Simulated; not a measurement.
# Au4Br4, PBE: a self-consistent calculation at fixed positions

Program: an electronic-structure code (development build), plane waves with its own PAW datasets. The cell is strained, with displaced atoms. It was generated, and needn't be a real material.

## Input

Lengths are in Å, energies in eV and positions fractional. Keys for the starting density, mixing and convergence are left out.

```yaml
crystal:
  lattice:
    - [-3.400332, 3.429479, 4.559752]
    - [3.491625, -3.445494, 4.640244]
    - [3.385055, 3.430217, -4.571765]
  atoms:
    - { symbol: Au, position: [0.984457, 0.990357, 0.993845] }
    - { symbol: Au, position: [0.003974, 0.517215, 0.983532] }
    - { symbol: Au, position: [0.501009, 0.98234, 0.480984] }
    - { symbol: Au, position: [0.987957, 0.008981, 0.517754] }
    - { symbol: Br, position: [0.442205, 0.212513, 0.26105] }
    - { symbol: Br, position: [0.180035, 0.421831, 0.774044] }
    - { symbol: Br, position: [0.583245, 0.790571, 0.742854] }
    - { symbol: Br, position: [0.846481, 0.553272, 0.229686] }
kpoints:
  mp_grid: { grid: [4, 3, 4], shift: [0.5, 0.0, 0.0] }
magnetization:
  spin_polarized: false
scf:
  occupations: { method: fermi_dirac, width: 0.0271 }
  lower_state_search: "off"
hamiltonian:
  pseudopotentials: { kind: paw }
  xc: pbe
basis:
  ecutwfc: 420
```

## Result

- Free energy: -63729.0654 eV per cell, -7966.1332 eV per atom (its zero depends on the PAW datasets)
- Energy extrapolated to zero smearing: -63729.0654 eV per cell
- Valence electrons: 104
- k-points at the start of the run: 24
- Spin: not polarised

Electrons near each atom are the smooth valence density's integral over a sphere (radii in Å: Au 1.40, Br 1.40). The spheres may overlap, only waves up to 11 Å⁻¹ are summed, and the values aren't ionic charges.

| Atom | Electrons |
|---|---|
| Au 1 | 17.91 |
| Au 2 | 18.28 |
| Au 3 | 17.73 |
| Au 4 | 17.85 |
| Br 5 | 6.08 |
| Br 6 | 6.68 |
| Br 7 | 6.31 |
| Br 8 | 6.31 |

Long-wave Fourier components of the smooth valence density, as its integral over the cell times exp(-iG·r), in electrons:

| h k l | d, Å | Re | Im |
|---|---|---|---|
| 0 1 0 | 5.560 | 25.4 | 2.82 |
| 0 1 -1 | 5.508 | -27.5 | 2.52 |
| 1 0 0 | 5.490 | 28.0 | 2.84 |
| 1 0 -1 | 5.455 | 29.1 | -5.92 |
| 1 -1 0 | 4.867 | 0.86 | 3.17 |
| 0 0 1 | 4.846 | 0.91 | 2.05 |
| 1 1 -1 | 4.599 | -2.01 | 3.73 |
| 1 -1 -1 | 3.438 | 13.3 | -7.38 |
| 1 -1 1 | 3.430 | -13.4 | 0.10 |
| 0 2 -1 | 3.371 | 8.37 | -3.35 |
| 1 1 0 | 3.355 | -9.64 | 3.09 |
| 1 1 -2 | 3.317 | 11.3 | 9.85 |
| 2 0 -1 | 3.316 | -11.1 | 0.19 |
| 1 -2 0 | 2.937 | 26.5 | 6.74 |

This state isn't known to be the ground state.
